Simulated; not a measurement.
# C4N4S4Cr2, r2SCAN: a self-consistent calculation at fixed positions

Program: an electronic-structure code (development build), plane waves with its own PAW datasets. The cell is a known structure type with other elements put in, at an estimated volume. It was generated, and needn't be a real material.

## Input

Lengths are in Å, energies in eV and positions fractional. Keys for the starting density, mixing and convergence are left out.

```yaml
crystal:
  lattice:
    - [4.624915, 3.119593, 0.0]
    - [4.624915, -3.119593, 0.0]
    - [0.328048, 0.0, -7.730291]
  atoms:
    - { symbol: C, position: [0.5198, 0.2412, 0.3972] }
    - { symbol: C, position: [0.7588, 0.4802, 0.1028] }
    - { symbol: C, position: [0.4802, 0.7588, 0.6028] }
    - { symbol: C, position: [0.2412, 0.5198, 0.8972] }
    - { symbol: "N", position: [0.7204, 0.1626, 0.4471] }
    - { symbol: "N", position: [0.8374, 0.2796, 0.0529] }
    - { symbol: "N", position: [0.2796, 0.8374, 0.5529] }
    - { symbol: "N", position: [0.1626, 0.7204, 0.9471] }
    - { symbol: S, position: [0.1519, 0.2587, 0.3261] }
    - { symbol: S, position: [0.7413, 0.8481, 0.1739] }
    - { symbol: S, position: [0.8481, 0.7413, 0.6739] }
    - { symbol: S, position: [0.2587, 0.1519, 0.8261] }
    - { symbol: Cr, position: [0.10479, 0.89521, 0.25] }
    - { symbol: Cr, position: [0.89521, 0.10479, 0.75] }
kpoints:
  mp_grid: { grid: [4, 4, 3], shift: [0.5, 0.5, 0.0] }
magnetization:
  spin_polarized: false
scf:
  occupations: { method: fermi_dirac }
  lower_state_search: "off"
hamiltonian:
  pseudopotentials: { kind: paw }
  xc: r2scan
basis:
  ecutwfc: 500
```

## Result

- Free energy: -12916.9129 eV per cell, -922.6366 eV per atom (its zero depends on the PAW datasets)
- Energy extrapolated to zero smearing: -12916.7730 eV per cell
- Valence electrons: 88
- k-points at the start of the run: 16
- Spin: not polarised

Electrons near each atom are the smooth valence density's integral over a sphere (radii in Å: C 1.06, N 1.02, S 1.32, Cr 1.40). The spheres may overlap, only waves up to 11 Å⁻¹ are summed, and the values aren't ionic charges.

| Atom | Electrons |
|---|---|
| C 1 | 4.69 |
| C 2 | 4.69 |
| C 3 | 4.69 |
| C 4 | 4.69 |
| N 5 | 5.45 |
| N 6 | 5.45 |
| N 7 | 5.45 |
| N 8 | 5.45 |
| S 9 | 5.20 |
| S 10 | 5.20 |
| S 11 | 5.20 |
| S 12 | 5.20 |
| Cr 13 | 13.04 |
| Cr 14 | 13.04 |

Long-wave Fourier components of the smooth valence density, as its integral over the cell times exp(-iG·r), in electrons:

| h k l | d, Å | Re | Im |
|---|---|---|---|
| 0 1 0 | 5.171 | 20.4 | 0.00 |
| 1 0 0 | 5.171 | 20.4 | 0.00 |
| 1 1 0 | 4.621 | 21.8 | 0.00 |
| 0 1 1 | 4.346 | -4.79 | 0.00 |
| 1 0 1 | 4.346 | 4.79 | 0.00 |
| 0 1 -1 | 4.252 | -11.4 | 0.00 |
| 1 0 -1 | 4.252 | 11.4 | 0.00 |
| 0 0 2 | 3.865 | -14.0 | 0.00 |
| 0 1 2 | 3.132 | -4.85 | 0.00 |
| 1 0 2 | 3.132 | -4.85 | 0.00 |
| 1 -1 0 | 3.120 | -0.91 | 0.00 |
| 0 1 -2 | 3.061 | -26.9 | 0.00 |
| 1 0 -2 | 3.061 | -26.9 | 0.00 |
| 1 1 2 | 3.029 | -14.8 | 0.00 |

This state isn't known to be the ground state.
